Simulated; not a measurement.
# SnH6K2O6, a composed functional: a self-consistent calculation at fixed positions

Program: an electronic-structure code (development build), plane waves with its own PAW datasets. The cell is strained, with displaced atoms. It was generated, and needn't be a real material.

## Input

Lengths are in Å, energies in eV and positions fractional. Keys for the starting density, mixing and convergence are left out.

```yaml
crystal:
  lattice:
    - [3.218723, 1.804869, 4.182707]
    - [-3.369288, 1.829506, 4.287109]
    - [-0.053946, -3.841287, 4.32638]
  atoms:
    - { symbol: Sn, position: [0.001877, 0.009802, 0.995195] }
    - { symbol: H, position: [0.238481, 0.345423, 0.796886] }
    - { symbol: H, position: [0.801895, 0.228337, 0.369657] }
    - { symbol: H, position: [0.372644, 0.794569, 0.225967] }
    - { symbol: H, position: [0.753844, 0.639298, 0.204909] }
    - { symbol: H, position: [0.216298, 0.756835, 0.637828] }
    - { symbol: H, position: [0.644591, 0.216451, 0.743109] }
    - { symbol: K, position: [0.289275, 0.28842, 0.28334] }
    - { symbol: K, position: [0.719744, 0.710052, 0.713185] }
    - { symbol: O, position: [0.295398, 0.177995, 0.798018] }
    - { symbol: O, position: [0.804096, 0.295322, 0.16613] }
    - { symbol: O, position: [0.169006, 0.798151, 0.294521] }
    - { symbol: O, position: [0.707148, 0.819116, 0.202204] }
    - { symbol: O, position: [0.200297, 0.716166, 0.825064] }
    - { symbol: O, position: [0.810152, 0.205999, 0.705411] }
kpoints:
  mp_grid: { grid: [4, 4, 4], shift: [0.0, 0.0, 0.5] }
magnetization:
  spin_polarized: false
scf:
  occupations: { method: fermi_dirac }
  lower_state_search: "off"
hamiltonian:
  pseudopotentials: { kind: paw }
  xc: { exchange: r2scan, correlation: pbesol }
basis:
  ecutwfc: 500
```

## Result

- Free energy: -12660.9672 eV per cell, -844.0645 eV per atom (its zero depends on the PAW datasets)
- Energy extrapolated to zero smearing: -12660.9672 eV per cell
- Valence electrons: 74
- k-points at the start of the run: 32
- Spin: not polarised

Electrons near each atom are the smooth valence density's integral over a sphere (radii in Å: Sn 1.40, H 0.66, K 1.40, O 0.95). The spheres may overlap, only waves up to 11 Å⁻¹ are summed, and the values aren't ionic charges.

| Atom | Electrons |
|---|---|
| Sn 1 | 12.78 |
| H 2 | 1.23 |
| H 3 | 0.78 |
| H 4 | 0.85 |
| H 5 | 1.04 |
| H 6 | 0.97 |
| H 7 | 1.40 |
| K 8 | 7.84 |
| K 9 | 7.85 |
| O 10 | 6.00 |
| O 11 | 5.81 |
| O 12 | 5.83 |
| O 13 | 5.90 |
| O 14 | 5.88 |
| O 15 | 6.01 |

Long-wave Fourier components of the smooth valence density, as its integral over the cell times exp(-iG·r), in electrons:

| h k l | d, Å | Re | Im |
|---|---|---|---|
| 0 1 0 | 5.237 | 12.5 | -0.60 |
| 0 0 1 | 5.236 | 13.1 | 0.48 |
| 1 0 0 | 5.102 | 12.8 | 0.28 |
| 0 1 1 | 4.338 | 8.83 | -0.34 |
| 1 1 1 | 4.262 | 11.5 | -0.57 |
| 1 0 1 | 4.236 | 8.23 | -0.33 |
| 1 1 0 | 4.170 | 8.37 | -0.52 |
| 1 -1 0 | 3.293 | 8.86 | -0.73 |
| 0 1 -1 | 3.284 | 8.47 | -1.12 |
| 1 0 -1 | 3.261 | 9.27 | -0.12 |
| 1 1 2 | 2.822 | 5.07 | -0.67 |
| 1 2 1 | 2.803 | 4.14 | -0.15 |
| 1 -1 -1 | 2.794 | 5.00 | 0.95 |
| 1 -1 1 | 2.780 | 6.64 | -0.05 |

This state isn't known to be the ground state.
